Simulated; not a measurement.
# SH2, a composed functional: a self-consistent calculation at fixed positions

Program: an electronic-structure code (development build), plane waves with its own PAW datasets. The system is an isolated atom, molecule or cluster in a periodic box.

## Input

Lengths are in Å, energies in eV and positions fractional. Keys for the starting density, mixing and convergence are left out.

```yaml
crystal:
  lattice:
    - [12.275432, 0.0, 0.0]
    - [0.0, 11.636951, 0.0]
    - [0.0, 0.0, 11.148446]
  atoms:
    - { symbol: S, position: [0.4638529, 0.451743179, 0.471537766] }
    - { symbol: H, position: [0.571753306, 0.464424832, 0.50334176] }
    - { symbol: H, position: [0.428246694, 0.548256821, 0.528462234] }
kpoints:
  mp_grid: { grid: [1, 1, 1], shift: [0.0, 0.0, 0.0] }
magnetization:
  spin_polarized: false
scf:
  occupations: { method: gaussian, width: 0.0168 }
  lower_state_search: "off"
hamiltonian:
  pseudopotentials: { kind: paw }
  xc: { exchange: r2scan, correlation: pbe }
basis:
  ecutwfc: 500
```

## Result

- Free energy: -938.2520 eV per cell, -312.7507 eV per atom (its zero depends on the PAW datasets)
- Energy extrapolated to zero smearing: -938.2520 eV per cell
- Valence electrons: 8
- k-points at the start of the run: 1
- Spin: not polarised

Electrons near each atom are the smooth valence density's integral over a sphere (radii in Å: S 1.32, H 0.66). The spheres may overlap, only waves up to 11 Å⁻¹ are summed, and the values aren't ionic charges.

| Atom | Electrons |
|---|---|
| S 1 | 5.60 |
| H 2 | 0.73 |
| H 3 | 0.74 |

Long-wave Fourier components of the smooth valence density, as its integral over the cell times exp(-iG·r), in electrons:

| h k l | d, Å | Re | Im |
|---|---|---|---|
| 1 0 0 | 12.275 | -7.34 | -1.34 |
| 0 1 0 | 11.637 | -7.27 | -1.69 |
| 0 0 1 | 11.148 | -7.42 | -0.87 |
| 1 1 0 | 8.445 | 6.45 | 2.75 |
| 1 -1 0 | 8.445 | 6.89 | -0.38 |
| 1 0 1 | 8.253 | 6.65 | 2.04 |
| 1 0 -1 | 8.253 | 6.97 | 0.41 |
| 0 1 1 | 8.050 | 6.47 | 2.35 |
| 0 1 -1 | 8.050 | 7.02 | 0.77 |
| 1 1 1 | 6.732 | -5.60 | -3.20 |
| 1 1 -1 | 6.732 | -6.39 | -1.87 |
| 1 -1 1 | 6.732 | -6.50 | -0.45 |
| 1 -1 -1 | 6.732 | -6.27 | 1.17 |
| 2 0 0 | 6.138 | 5.63 | 2.25 |

This state isn't known to be the ground state.
